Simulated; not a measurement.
# Ti4Rh4As4, PBE: a self-consistent calculation at fixed positions

Program: an electronic-structure code (development build), plane waves with its own PAW datasets. The cell is a crystal's, with a point defect. It was generated, and needn't be a real material.

## Input

Lengths are in Å, energies in eV and positions fractional. Keys for the starting density, mixing and convergence are left out.

```yaml
crystal:
  lattice:
    - [6.343349, -0.057999, 0.10761]
    - [-0.034942, 3.714044, -0.070805]
    - [0.125517, -0.137083, 7.31604]
  atoms:
    - { symbol: Ti, position: [0.825149, 0.224921, 0.055006] }
    - { symbol: Rh, position: [0.640675, 0.734594, 0.572679] }
    - { symbol: Rh, position: [0.385077, 0.191391, 0.426054] }
    - { symbol: Rh, position: [0.159463, 0.769327, 0.919781] }
    - { symbol: Rh, position: [0.972627, 0.207147, 0.652807] }
    - { symbol: Ti, position: [0.521638, 0.747554, 0.187268] }
    - { symbol: Ti, position: [0.455712, 0.260408, 0.795909] }
    - { symbol: Ti, position: [0.029689, 0.721419, 0.306511] }
    - { symbol: As, position: [0.236461, 0.268663, 0.130619] }
    - { symbol: As, position: [0.252981, 0.784478, 0.635578] }
    - { symbol: As, position: [0.775714, 0.270546, 0.38545] }
    - { symbol: As, position: [0.757951, 0.712735, 0.858154] }
kpoints:
  mp_grid: { grid: [3, 5, 3], shift: [0.5, 0.0, 0.5] }
magnetization:
  spin_polarized: false
scf:
  occupations: { method: fermi_dirac }
  lower_state_search: "off"
hamiltonian:
  pseudopotentials: { kind: paw }
  xc: pbe
basis:
  ecutwfc: 420
```

## Result

- Free energy: -55040.6982 eV per cell, -4586.7249 eV per atom (its zero depends on the PAW datasets)
- Energy extrapolated to zero smearing: -55040.5577 eV per cell
- Valence electrons: 176
- k-points at the start of the run: 23
- Spin: not polarised

Electrons near each atom are the smooth valence density's integral over a sphere (radii in Å: Ti 1.40, Rh 1.40, As 1.40). The spheres may overlap, only waves up to 11 Å⁻¹ are summed, and the values aren't ionic charges.

| Atom | Electrons |
|---|---|
| Ti 1 | 11.36 |
| Rh 2 | 16.87 |
| Rh 3 | 16.73 |
| Rh 4 | 16.79 |
| Rh 5 | 16.44 |
| Ti 6 | 11.05 |
| Ti 7 | 11.14 |
| Ti 8 | 11.13 |
| As 9 | 14.70 |
| As 10 | 15.07 |
| As 11 | 14.88 |
| As 12 | 14.79 |

Long-wave Fourier components of the smooth valence density, as the integral over the cell of the density times exp(-iG·r), in electrons:

| h k l | d, Å | Re | Im |
|---|---|---|---|
| 0 0 1 | 7.309 | -10.9 | 8.66 |
| 1 0 0 | 6.340 | 0.44 | -2.63 |
| 1 0 1 | 4.871 | 8.95 | -2.88 |
| 1 0 -1 | 4.712 | 11.8 | -9.85 |
| 0 1 0 | 3.712 | 4.28 | 0.66 |
| 0 0 2 | 3.655 | 1.26 | -2.55 |
| 0 1 -1 | 3.360 | 13.0 | 3.96 |
| 0 1 1 | 3.261 | -22.2 | 9.83 |
| 1 -1 0 | 3.228 | 0.02 | -5.14 |
| 1 0 2 | 3.213 | -12.7 | 2.92 |
| 1 1 0 | 3.179 | 1.24 | -9.94 |
| 2 0 0 | 3.170 | -19.4 | 2.17 |
| 1 0 -2 | 3.121 | 9.76 | 4.67 |
| 1 -1 1 | 3.008 | 5.21 | 4.00 |

This state isn't known to be the ground state.
